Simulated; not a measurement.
# K6Lu2, HSE06: a self-consistent calculation at fixed positions

Program: an electronic-structure code (development build), plane waves with its own PAW datasets. The cell is a known structure type with other elements put in, at an estimated volume. It was generated, and needn't be a real material.

## Input

Lengths are in Å, energies in eV and positions fractional. Keys for the starting density, mixing and convergence are left out.

```yaml
crystal:
  lattice:
    - [4.011339, 5.908579, 0.0]
    - [4.011339, -5.908579, 0.0]
    - [0.0, 0.0, -5.360812]
  atoms:
    - { symbol: K, position: [0.3079, 0.1179, 0.75] }
    - { symbol: K, position: [0.6921, 0.8821, 0.25] }
    - { symbol: K, position: [0.1179, 0.3079, 0.25] }
    - { symbol: K, position: [0.8821, 0.6921, 0.75] }
    - { symbol: Lu, position: [0.3679, 0.6321, 0.75] }
    - { symbol: Lu, position: [0.6321, 0.3679, 0.25] }
    - { symbol: K, position: [0.8249, 0.1751, 0.75] }
    - { symbol: K, position: [0.1751, 0.8249, 0.25] }
kpoints:
  mp_grid: { grid: [2, 2, 2], shift: [0, 0, 0] }
magnetization:
  spin_polarized: false
scf:
  occupations: { method: gaussian, width: 0.0293 }
hamiltonian:
  pseudopotentials: { kind: paw }
  xc: hse06
basis:
  ecutwfc: 420
```

## Result

The hybrid ran on the mesh above. Its free energy and density were then corrected to a 3×3×4 mesh, by adding the change that a PBE run showed between the two meshes.

- Free energy: -38686.7172 eV per cell, -4835.8397 eV per atom (its zero depends on the PAW datasets)
- Valence electrons: 104
- k-points at the start of the run: 6
- Spin: not polarised

Electrons near each atom are the smooth valence density's integral over a sphere (radii in Å: K 1.40, Lu 1.40). The spheres may overlap, only waves up to 11 Å⁻¹ are summed, and the values aren't ionic charges.

| Atom | Electrons |
|---|---|
| K 1 | 7.95 |
| K 2 | 7.95 |
| K 3 | 7.95 |
| K 4 | 7.95 |
| Lu 5 | 22.71 |
| Lu 6 | 22.71 |
| K 7 | 7.94 |
| K 8 | 7.94 |

Long-wave Fourier components of the smooth valence density, as its integral over the cell times exp(-iG·r), in electrons:

| h k l | d, Å | Re | Im |
|---|---|---|---|
| 0 1 0 | 6.638 | -17.9 | 0.00 |
| 1 0 0 | 6.638 | -17.9 | 0.00 |
| 1 -1 0 | 5.909 | -1.85 | 0.00 |
| 0 1 1 | 4.170 | -21.3 | 0.00 |
| 0 1 -1 | 4.170 | 21.3 | 0.00 |
| 1 0 1 | 4.170 | 21.3 | 0.00 |
| 1 0 -1 | 4.170 | -21.3 | 0.00 |
| 1 1 0 | 4.011 | 29.4 | 0.00 |
| 1 -1 1 | 3.970 | -25.9 | 0.00 |
| 1 -1 -1 | 3.970 | 25.9 | 0.00 |
| 1 -2 0 | 3.536 | 17.1 | 0.00 |
| 2 -1 0 | 3.536 | 17.1 | 0.00 |
| 0 2 0 | 3.319 | -16.4 | 0.00 |
| 2 0 0 | 3.319 | -16.4 | 0.00 |

This state isn't known to be the ground state.
